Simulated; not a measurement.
# N3O6HgCs, PBE: a self-consistent calculation at fixed positions

Program: an electronic-structure code (development build), plane waves with its own PAW datasets. The cell is a known structure type with other elements put in, at an estimated volume. It was generated, and needn't be a real material.

## Input

Lengths are in Å, energies in eV and positions fractional. Keys for the starting density, mixing and convergence are left out.

```yaml
crystal:
  lattice:
    - [3.84348, 2.219031, 3.12132]
    - [-3.84348, 2.219031, 3.12132]
    - [0.0, -4.438072, 3.12132]
  atoms:
    - { symbol: "N", position: [0.0395, 0.0897, 0.4851] }
    - { symbol: "N", position: [0.4851, 0.0395, 0.0897] }
    - { symbol: "N", position: [0.0897, 0.4851, 0.0395] }
    - { symbol: O, position: [0.8699, 0.0041, 0.6095] }
    - { symbol: O, position: [0.6095, 0.8699, 0.0041] }
    - { symbol: O, position: [0.0041, 0.6095, 0.8699] }
    - { symbol: Hg, position: [0.0194, 0.0193, 0.0194] }
    - { symbol: O, position: [0.2497, 0.0769, 0.5715] }
    - { symbol: O, position: [0.5715, 0.2497, 0.0769] }
    - { symbol: O, position: [0.0769, 0.5715, 0.2497] }
    - { symbol: Cs, position: [0.5553, 0.5552, 0.5553] }
kpoints:
  mp_grid: { grid: [4, 4, 4], shift: [0.5, 0.5, 0.5] }
magnetization:
  spin_polarized: false
scf:
  occupations: { method: fermi_dirac, width: 0.0162 }
  lower_state_search: "off"
hamiltonian:
  pseudopotentials: { kind: paw }
  xc: pbe
basis:
  ecutwfc: 420
```

## Result

- Free energy: -24030.5528 eV per cell, -2184.5957 eV per atom (its zero depends on the PAW datasets)
- Energy extrapolated to zero smearing: -24030.5528 eV per cell
- Valence electrons: 80
- k-points at the start of the run: 32
- Spin: not polarised

Electrons near each atom are the smooth valence density's integral over a sphere (radii in Å: N 1.02, O 0.95, Hg 1.40, Cs 1.40). The spheres may overlap, only waves up to 11 Å⁻¹ are summed, and the values aren't ionic charges.

| Atom | Electrons |
|---|---|
| N 1 | 6.15 |
| N 2 | 6.15 |
| N 3 | 6.15 |
| O 4 | 6.00 |
| O 5 | 6.00 |
| O 6 | 6.00 |
| Hg 7 | 18.45 |
| O 8 | 5.98 |
| O 9 | 5.98 |
| O 10 | 5.98 |
| Cs 11 | 6.71 |

Long-wave Fourier components of the smooth valence density, as the integral over the cell of the density times exp(-iG·r), in electrons:

| h k l | d, Å | Re | Im |
|---|---|---|---|
| 0 0 1 | 5.426 | 19.4 | -2.07 |
| 0 1 0 | 5.426 | 19.4 | -2.06 |
| 1 0 0 | 5.426 | 19.4 | -2.07 |
| 1 0 -1 | 3.844 | 10.8 | 0.91 |
| 0 1 -1 | 3.844 | 10.8 | -0.90 |
| 1 -1 0 | 3.844 | 10.8 | -0.92 |
| 1 0 1 | 3.830 | 4.97 | 3.23 |
| 0 1 1 | 3.830 | 4.98 | 3.24 |
| 1 1 0 | 3.830 | 4.98 | 3.24 |
| 1 -1 1 | 3.136 | -6.65 | 6.97 |
| 1 -1 -1 | 3.136 | -6.64 | -6.98 |
| 1 1 -1 | 3.136 | -6.65 | 6.98 |
| 1 1 1 | 3.121 | 0.57 | 10.9 |
| 0 0 2 | 2.713 | 24.6 | -14.2 |

This state isn't known to be the ground state.
